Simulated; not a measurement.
# Pr3InN, r2SCAN: a self-consistent calculation at fixed positions

Program: an electronic-structure code (development build), plane waves with its own PAW datasets. The cell matches entry 1533890 of the Crystallography Open Database, at 0.991 times its volume per atom.

## Input

Lengths are in Å, energies in eV and positions fractional. Keys for the starting density, mixing and convergence are left out.

```yaml
crystal:
  lattice:
    - [4.99485546, 0.0, 0.0]
    - [0.0, 4.99485546, 0.0]
    - [0.0, 0.0, 4.99485546]
  atoms:
    - { symbol: Pr, position: [0.5, 0.5, 0.0] }
    - { symbol: Pr, position: [0.0, 0.5, 0.5] }
    - { symbol: Pr, position: [0.5, 0.0, 0.5] }
    - { symbol: In, position: [0.0, 0.0, 0.0] }
    - { symbol: "N", position: [0.5, 0.5, 0.5] }
kpoints:
  mp_grid: { grid: [4, 4, 4], shift: [0.0, 0.0, 0.0] }
magnetization:
  spin_polarized: false
scf:
  occupations: { method: fermi_dirac }
  lower_state_search: "off"
hamiltonian:
  pseudopotentials: { kind: paw }
  xc: r2scan
basis:
  ecutwfc: 500
```

## Result

- Free energy: -26844.0912 eV per cell, -5368.8182 eV per atom (its zero depends on the PAW datasets)
- Energy extrapolated to zero smearing: -26843.7777 eV per cell
- Valence electrons: 57
- k-points at the start of the run: 10
- Spin: not polarised

Electrons near each atom are the smooth valence density's integral over a sphere (radii in Å: Pr 1.40, In 1.40, N 1.02). The spheres may overlap, only waves up to 11 Å⁻¹ are summed, and the values aren't ionic charges.

| Atom | Electrons |
|---|---|
| Pr 1 | 10.46 |
| Pr 2 | 10.46 |
| Pr 3 | 10.46 |
| In 4 | 11.51 |
| N 5 | 4.85 |

Long-wave Fourier components of the smooth valence density, as its integral over the cell times exp(-iG·r), in electrons:

| h k l | d, Å | Re | Im |
|---|---|---|---|
| 0 0 1 | 4.995 | -3.13 | 0.00 |
| 0 1 0 | 4.995 | -3.13 | 0.00 |
| 1 0 0 | 4.995 | -3.13 | 0.00 |
| 0 1 1 | 3.532 | 5.75 | 0.00 |
| 0 1 -1 | 3.532 | 5.75 | 0.00 |
| 1 0 1 | 3.532 | 5.75 | 0.00 |
| 1 0 -1 | 3.532 | 5.75 | 0.00 |
| 1 1 0 | 3.532 | 5.75 | 0.00 |
| 1 -1 0 | 3.532 | 5.75 | 0.00 |
| 1 1 1 | 2.884 | 19.6 | 0.00 |
| 1 1 -1 | 2.884 | 19.6 | 0.00 |
| 1 -1 1 | 2.884 | 19.6 | 0.00 |
| 1 -1 -1 | 2.884 | 19.6 | 0.00 |
| 0 0 2 | 2.497 | 21.5 | 0.00 |

This state isn't known to be the ground state.
